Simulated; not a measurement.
# LaB6, r2SCAN: a self-consistent calculation at fixed positions

Program: an electronic-structure code (development build), plane waves with its own PAW datasets. The cell is a known structure type with other elements put in, then strained and with its atoms displaced. It was generated, and needn't be a real material.

## Input

Lengths are in Å, energies in eV and positions fractional. Keys for the starting density, mixing and convergence are left out.

```yaml
crystal:
  lattice:
    - [4.220649, -0.006385, -0.083619]
    - [-0.006385, 4.32575, 0.013055]
    - [-0.083619, 0.013055, 4.22076]
  atoms:
    - { symbol: La, position: [0.021062, 0.98329, 0.997892] }
    - { symbol: B, position: [0.229679, 0.490599, 0.525889] }
    - { symbol: B, position: [0.488013, 0.188279, 0.487805] }
    - { symbol: B, position: [0.769999, 0.50647, 0.540555] }
    - { symbol: B, position: [0.477942, 0.78399, 0.485644] }
    - { symbol: B, position: [0.464558, 0.484231, 0.169599] }
    - { symbol: B, position: [0.477527, 0.469872, 0.848592] }
kpoints:
  mp_grid: { grid: [4, 4, 4], shift: [0.5, 0.5, 0.5] }
magnetization:
  spin_polarized: false
scf:
  occupations: { method: cold, width: 0.0162 }
  lower_state_search: "off"
hamiltonian:
  pseudopotentials: { kind: paw }
  xc: r2scan
basis:
  ecutwfc: 500
```

## Result

- Free energy: -7205.4533 eV per cell, -1029.3505 eV per atom (its zero depends on the PAW datasets)
- Energy extrapolated to zero smearing: -7205.4533 eV per cell
- Valence electrons: 29
- k-points at the start of the run: 32
- Spin: not polarised

Electrons near each atom are the smooth valence density's integral over a sphere (radii in Å: La 1.40, B 1.15). The spheres may overlap, only waves up to 11 Å⁻¹ are summed, and the values aren't ionic charges.

| Atom | Electrons |
|---|---|
| La 1 | 8.14 |
| B 2 | 3.52 |
| B 3 | 3.30 |
| B 4 | 3.18 |
| B 5 | 3.40 |
| B 6 | 3.65 |
| B 7 | 3.71 |

Long-wave Fourier components of the smooth valence density, as its integral over the cell times exp(-iG·r), in electrons:

| h k l | d, Å | Re | Im |
|---|---|---|---|
| 0 1 0 | 4.326 | -0.78 | 0.14 |
| 0 0 1 | 4.218 | 0.31 | 0.48 |
| 1 0 0 | 4.218 | -1.40 | -2.04 |
| 1 0 -1 | 3.044 | 5.17 | -0.97 |
| 0 1 1 | 3.029 | 4.44 | -0.43 |
| 1 -1 0 | 3.024 | 5.60 | -0.84 |
| 1 1 0 | 3.016 | 5.43 | 0.67 |
| 0 1 -1 | 3.011 | 4.16 | 0.64 |
| 1 0 1 | 2.925 | 4.28 | 0.00 |
| 1 -1 -1 | 2.497 | 4.47 | -0.67 |
| 1 1 -1 | 2.482 | 4.66 | 0.43 |
| 1 1 1 | 2.426 | 4.52 | 0.30 |
| 1 -1 1 | 2.421 | 4.59 | -0.61 |
| 0 2 0 | 2.163 | 3.39 | 0.62 |

This state isn't known to be the ground state.
